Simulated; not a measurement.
# LiSn2Pd, r2SCAN: a self-consistent calculation at fixed positions

Program: an electronic-structure code (development build), plane waves with its own PAW datasets. The cell is a known structure type with other elements put in, then strained and with its atoms displaced. It was generated, and needn't be a real material.

## Input

Lengths are in Å, energies in eV and positions fractional. Keys for the starting density, mixing and convergence are left out.

```yaml
crystal:
  lattice:
    - [0.039105, 3.247387, 3.2415]
    - [3.197885, 0.034687, 3.245917]
    - [3.213917, 3.267836, 0.018656]
  atoms:
    - { symbol: Li, position: [0.037329, 0.043295, 0.051841] }
    - { symbol: Sn, position: [0.251831, 0.308313, 0.208691] }
    - { symbol: Sn, position: [0.697333, 0.792508, 0.784912] }
    - { symbol: Pd, position: [0.457806, 0.475975, 0.603429] }
kpoints:
  mp_grid: { grid: [5, 5, 5], shift: [0.0, 0.5, 0.0] }
magnetization:
  spin_polarized: false
scf:
  occupations: { method: fermi_dirac, width: 0.0306 }
  lower_state_search: "off"
hamiltonian:
  pseudopotentials: { kind: paw }
  xc: r2scan
basis:
  ecutwfc: 500
```

## Result

- Free energy: -19267.6102 eV per cell, -4816.9025 eV per atom (its zero depends on the PAW datasets)
- Energy extrapolated to zero smearing: -19267.6079 eV per cell
- Valence electrons: 49
- k-points at the start of the run: 63
- Spin: not polarised

Electrons near each atom are the smooth valence density's integral over a sphere (radii in Å: Li 1.40, Sn 1.40, Pd 1.40). The spheres may overlap, only waves up to 11 Å⁻¹ are summed, and the values aren't ionic charges.

| Atom | Electrons |
|---|---|
| Li 1 | 3.14 |
| Sn 2 | 12.61 |
| Sn 3 | 12.46 |
| Pd 4 | 17.72 |

Long-wave Fourier components of the smooth valence density, as its integral over the cell times exp(-iG·r), in electrons:

| h k l | d, Å | Re | Im |
|---|---|---|---|
| 1 1 1 | 3.754 | -12.2 | 1.61 |
| 0 0 1 | 3.725 | -4.24 | 7.63 |
| 0 1 0 | 3.700 | -12.2 | -2.32 |
| 1 0 0 | 3.693 | -14.2 | -4.57 |
| 1 0 1 | 3.240 | -4.00 | -8.84 |
| 1 1 0 | 3.234 | -3.79 | 6.70 |
| 0 1 1 | 3.186 | -3.82 | -2.02 |
| 2 1 1 | 2.294 | 21.9 | -0.83 |
| 1 1 2 | 2.291 | 18.1 | -9.79 |
| 0 1 -1 | 2.284 | 18.8 | 2.64 |
| 1 2 1 | 2.278 | 20.5 | -7.48 |
| 1 0 -1 | 2.262 | 17.9 | 8.66 |
| 1 -1 0 | 2.252 | 20.9 | 6.53 |
| 2 1 2 | 1.963 | -4.68 | 2.80 |

This state isn't known to be the ground state.
